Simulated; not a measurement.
# TiBiNiBe2N, r2SCAN +U: a self-consistent calculation at fixed positions

Program: an electronic-structure code (development build), plane waves with its own PAW datasets. The cell is a stack of two films. It was generated, and needn't be a real material.

## Input

Lengths are in Å, energies in eV and positions fractional. Keys for the starting density, mixing and convergence are left out.

```yaml
crystal:
  lattice:
    - [3.862585, -0.002321, -0.004543]
    - [1.929282, 3.247565, 0.00302]
    - [-0.008504, 0.011439, 7.137581]
  atoms:
    - { symbol: Ti, position: [0.150054, 0.796733, 0.33945], spin: 1.0 }
    - { symbol: Bi, position: [0.5047, 0.110661, 0.503137], spin: 0.0 }
    - { symbol: Ni, position: [0.878524, 0.452582, 0.175916], spin: -2.0 }
    - { symbol: Be, position: [0.956127, 0.691303, 0.726556], spin: 0.0 }
    - { symbol: Be, position: [0.631695, 0.360221, 0.871921], spin: 0.0 }
    - { symbol: "N", position: [0.941615, 0.695648, 0.937571], spin: 0.0 }
kpoints:
  mp_grid: { grid: [5, 6, 3], shift: [0.0, 0.0, 0.0] }
magnetization:
  spin_polarized: true
scf:
  occupations: { method: gaussian, width: 0.0251 }
hamiltonian:
  pseudopotentials: { kind: paw }
  xc: r2scan
  hubbard:
    projectors: all-electron-ortho-atomic
    sites:
      - { species: Ni, l: d, u_eff: 6.8 }
      - { species: Ti, l: d, u_eff: 3.69 }
basis:
  ecutwfc: 500
```

## Result

- Free energy: -21322.5348 eV per cell, -3553.7558 eV per atom (its zero depends on the PAW datasets)
- Energy extrapolated to zero smearing: -21322.5347 eV per cell
- Valence electrons: 54
- k-points at the start of the run: 46
- Spin: collinear
- Total spin moment of the cell: about 0.4 μB

Electrons near each atom are the smooth valence density's integral over a sphere (radii in Å: Ti 1.40, Bi 1.40, Ni 1.38, Be 1.31, N 1.02). The spheres may overlap, only waves up to 11 Å⁻¹ are summed, and the values aren't ionic charges. The spin moments are the program's own, from other spheres that don't overlap.

| Atom | Electrons | Spin moment, μB |
|---|---|---|
| Ti 1 | 11.37 | 1.00 |
| Bi 2 | 13.46 | -0.02 |
| Ni 3 | 17.75 | -0.90 |
| Be 4 | 3.00 | 0.00 |
| Be 5 | 1.42 | 0.03 |
| N 6 | 4.81 | 0.01 |

Long-wave Fourier components of the smooth valence density, as its integral over the cell times exp(-iG·r), in electrons:

| h k l | d, Å | Re | Im |
|---|---|---|---|
| 0 0 1 | 7.138 | -6.11 | -19.6 |
| 0 0 2 | 3.569 | -1.02 | -1.37 |
| 1 0 0 | 3.322 | 9.88 | 5.74 |
| 1 1 0 | 3.318 | -8.41 | -0.62 |
| 0 1 0 | 3.249 | -6.42 | 1.40 |
| 1 0 -1 | 3.016 | 10.2 | 19.6 |
| 1 1 -1 | 3.010 | 7.80 | -8.61 |
| 1 1 1 | 3.009 | -12.7 | -10.5 |
| 1 0 1 | 3.007 | 15.3 | -2.60 |
| 0 1 1 | 2.960 | -13.2 | 11.3 |
| 0 1 -1 | 2.953 | -14.9 | -6.96 |
| 1 0 -2 | 2.436 | -21.7 | -0.34 |
| 1 1 -2 | 2.431 | 7.11 | 1.84 |
| 1 1 2 | 2.430 | -16.2 | 19.8 |

This state isn't known to be the ground state.
